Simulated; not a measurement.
# Ru2Tl, HSE06: a self-consistent calculation at fixed positions

Program: an electronic-structure code (development build), plane waves with its own PAW datasets. The cell is a crystal's, with a point defect. It was generated, and needn't be a real material.

## Input

Lengths are in Å, energies in eV and positions fractional. Keys for the starting density, mixing and convergence are left out.

```yaml
crystal:
  lattice:
    - [3.599133, 0.011727, -3.603456]
    - [0.057291, 3.662765, 0.045564]
    - [3.509107, 0.102855, 3.51343]
  atoms:
    - { symbol: Ru, position: [0.046155, 0.964988, 0.954732] }
    - { symbol: Ru, position: [0.485047, 0.0692, 0.475956] }
    - { symbol: Tl, position: [0.438873, 0.54176, 0.950941] }
kpoints:
  mp_grid: { grid: [2, 3, 2], shift: [0, 0, 0] }
magnetization:
  spin_polarized: false
scf:
  occupations: { method: gaussian, width: 0.0975 }
hamiltonian:
  pseudopotentials: { kind: paw }
  xc: hse06
basis:
  ecutwfc: 420
```

## Result

The hybrid ran on the mesh above. Its free energy and density were then corrected to a 4×5×4 mesh, by adding the change that a PBE run showed between the two meshes.

- Free energy: -23199.8488 eV per cell, -7733.2829 eV per atom (its zero depends on the PAW datasets)
- Valence electrons: 45
- k-points at the start of the run: 8
- Spin: not polarised

Electrons near each atom are the smooth valence density's integral over a sphere (radii in Å: Ru 1.40, Tl 1.40). The spheres may overlap, only waves up to 11 Å⁻¹ are summed, and the values aren't ionic charges.

| Atom | Electrons |
|---|---|
| Ru 1 | 14.68 |
| Ru 2 | 14.54 |
| Tl 3 | 11.32 |

Long-wave Fourier components of the smooth valence density, as its integral over the cell times exp(-iG·r), in electrons:

| h k l | d, Å | Re | Im |
|---|---|---|---|
| 1 0 0 | 5.093 | -9.90 | -8.92 |
| 0 0 1 | 4.963 | 9.19 | 4.77 |
| 0 1 0 | 3.660 | 13.1 | -0.11 |
| 1 0 -1 | 3.557 | 12.1 | -7.26 |
| 1 0 1 | 3.552 | 15.3 | -2.65 |
| 0 1 1 | 3.005 | -7.62 | 7.06 |
| 1 1 0 | 2.979 | 7.31 | 3.24 |
| 1 -1 0 | 2.966 | 5.37 | -5.44 |
| 0 1 -1 | 2.890 | -3.92 | 8.09 |
| 1 1 1 | 2.591 | 21.5 | 2.62 |
| 1 -1 -1 | 2.584 | 18.9 | -0.92 |
| 2 0 0 | 2.546 | 18.9 | 1.03 |
| 1 1 -1 | 2.518 | 20.2 | -7.65 |
| 1 -1 1 | 2.509 | 17.1 | 7.70 |

A later search on this cell and these settings reached a state 123 meV per atom lower, so the state above isn't the ground state.
